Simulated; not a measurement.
# Mo2S4, r2SCAN: a self-consistent calculation at fixed positions

Program: an electronic-structure code (development build), plane waves with its own PAW datasets. The cell is a known structure type with other elements put in, at an estimated volume. It was generated, and needn't be a real material.

## Input

Lengths are in Å, energies in eV and positions fractional. Keys for the starting density, mixing and convergence are left out.

```yaml
crystal:
  lattice:
    - [1.57875287, 2.73447647, 0.0]
    - [-1.57875287, 2.73447647, 0.0]
    - [0.0, 0.0, 12.44767289]
  atoms:
    - { symbol: Mo, position: [0.33333, 0.33334, 0.25] }
    - { symbol: Mo, position: [0.66666, 0.66667, 0.75] }
    - { symbol: S, position: [0.33333, 0.33334, 0.621] }
    - { symbol: S, position: [0.66666, 0.66667, 0.121] }
    - { symbol: S, position: [0.33333, 0.33334, 0.879] }
    - { symbol: S, position: [0.66667, 0.66667, 0.379] }
kpoints:
  mp_grid: { grid: [7, 7, 2], shift: [0.0, 0.0, 0.0] }
magnetization:
  spin_polarized: false
scf:
  occupations: { method: fermi_dirac }
  lower_state_search: "off"
hamiltonian:
  pseudopotentials: { kind: paw }
  xc: r2scan
basis:
  ecutwfc: 500
```

## Result

- Free energy: -13564.1992 eV per cell, -2260.6999 eV per atom (its zero depends on the PAW datasets)
- Energy extrapolated to zero smearing: -13564.1990 eV per cell
- Valence electrons: 52
- k-points at the start of the run: 16
- Spin: not polarised

Electrons near each atom are the smooth valence density's integral over a sphere (radii in Å: Mo 1.40, S 1.32). The spheres may overlap, only waves up to 11 Å⁻¹ are summed, and the values aren't ionic charges.

| Atom | Electrons |
|---|---|
| Mo 1 | 12.84 |
| Mo 2 | 12.84 |
| S 3 | 5.46 |
| S 4 | 5.46 |
| S 5 | 5.46 |
| S 6 | 5.46 |

Long-wave Fourier components of the smooth valence density, as its integral over the cell times exp(-iG·r), in electrons:

| h k l | d, Å | Re | Im |
|---|---|---|---|
| 0 0 2 | 6.224 | -22.8 | 0.00 |
| 0 0 4 | 3.112 | 4.99 | 0.00 |
| 1 1 0 | 2.735 | -11.3 | 0.00 |
| 0 1 0 | 2.735 | -11.3 | 0.00 |
| 1 0 0 | 2.735 | -11.3 | 0.00 |
| 1 1 1 | 2.671 | 6.65 | 0.00 |
| 1 1 -1 | 2.671 | -6.65 | 0.00 |
| 0 1 1 | 2.671 | -6.65 | 0.00 |
| 0 1 -1 | 2.671 | 6.65 | 0.00 |
| 1 0 1 | 2.671 | -6.65 | 0.00 |
| 1 0 -1 | 2.671 | 6.65 | 0.00 |
| 1 1 2 | 2.503 | 5.97 | 0.00 |
| 1 1 -2 | 2.503 | 5.97 | 0.00 |
| 0 1 2 | 2.503 | 5.97 | 0.00 |

This state isn't known to be the ground state.
